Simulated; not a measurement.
# Se4Y4F4, r2SCAN: a self-consistent calculation at fixed positions

Program: an electronic-structure code (development build), plane waves with its own PAW datasets. The cell is a slab in vacuum. It was generated, and needn't be a real material.

## Input

Lengths are in Å, energies in eV and positions fractional. Keys for the starting density, mixing and convergence are left out.

```yaml
crystal:
  lattice:
    - [6.271779, 0.0, 0.0]
    - [-0.000423, 4.053888, 0.0]
    - [0.0, 0.0, 25.87907104]
  atoms:
    - { symbol: Se, position: [0.231435, 0.245154, 0.61855887] }
    - { symbol: Se, position: [0.753673, 0.73293, 0.67154926] }
    - { symbol: Se, position: [0.266859, 0.243515, 0.42750246] }
    - { symbol: Se, position: [0.730249, 0.787076, 0.48847313] }
    - { symbol: "Y", position: [0.034815, 0.272377, 0.51533323] }
    - { symbol: "Y", position: [0.988241, 0.762445, 0.39264166] }
    - { symbol: "Y", position: [0.452226, 0.28857, 0.32845074] }
    - { symbol: "Y", position: [0.496593, 0.728668, 0.58524618] }
    - { symbol: F, position: [0.147378, 0.734849, 0.63455953] }
    - { symbol: F, position: [0.887527, 0.270726, 0.65518257] }
    - { symbol: F, position: [0.398081, 0.78032, 0.44547852] }
    - { symbol: F, position: [0.584713, 0.228796, 0.47378312] }
kpoints:
  mp_grid: { grid: [3, 5, 1], shift: [0.5, 0.0, 0.0] }
magnetization:
  spin_polarized: false
scf:
  occupations: { method: fermi_dirac, width: 0.1004 }
  lower_state_search: "off"
hamiltonian:
  pseudopotentials: { kind: paw }
  xc: r2scan
efield:
  axis: 3
  dipole_correction: true
basis:
  ecutwfc: 500
```

## Result

- Free energy: -40587.9132 eV per cell, -3382.3261 eV per atom (its zero depends on the PAW datasets)
- Energy extrapolated to zero smearing: -40587.7752 eV per cell
- Valence electrons: 136
- k-points at the start of the run: 8
- Spin: not polarised

Electrons near each atom are the smooth valence density's integral over a sphere (radii in Å: Se 1.40, Y 1.40, F 0.96). The spheres may overlap, only waves up to 11 Å⁻¹ are summed, and the values aren't ionic charges.

| Atom | Electrons |
|---|---|
| Se 1 | 15.09 |
| Se 2 | 14.76 |
| Se 3 | 15.25 |
| Se 4 | 15.17 |
| Y 5 | 8.83 |
| Y 6 | 8.74 |
| Y 7 | 8.66 |
| Y 8 | 8.86 |
| F 9 | 6.70 |
| F 10 | 6.62 |
| F 11 | 6.73 |
| F 12 | 6.73 |

Long-wave Fourier components of the smooth valence density, as the integral over the cell of the density times exp(-iG·r), in electrons:

| h k l | d, Å | Re | Im |
|---|---|---|---|
| 0 0 1 | 25.879 | -105 | 14.4 |
| 0 0 2 | 12.940 | 37.9 | -12.9 |
| 0 0 3 | 8.626 | 14.3 | -6.88 |
| 0 0 4 | 6.470 | -22.5 | 30.9 |
| 1 0 0 | 6.272 | -2.95 | -5.69 |
| 1 0 1 | 6.095 | -7.11 | 16.8 |
| 1 0 -1 | 6.095 | 13.2 | -3.55 |
| 1 0 2 | 5.644 | 3.77 | -14.5 |
| 1 0 -2 | 5.644 | -12.2 | 4.86 |
| 0 0 5 | 5.176 | 0.27 | -41.6 |
| 1 0 3 | 5.073 | 10.0 | -7.11 |
| 1 0 -3 | 5.073 | 3.77 | -6.82 |
| 1 0 4 | 4.503 | -16.3 | 33.9 |
| 1 0 -4 | 4.503 | -0.18 | 19.3 |

This state isn't known to be the ground state.
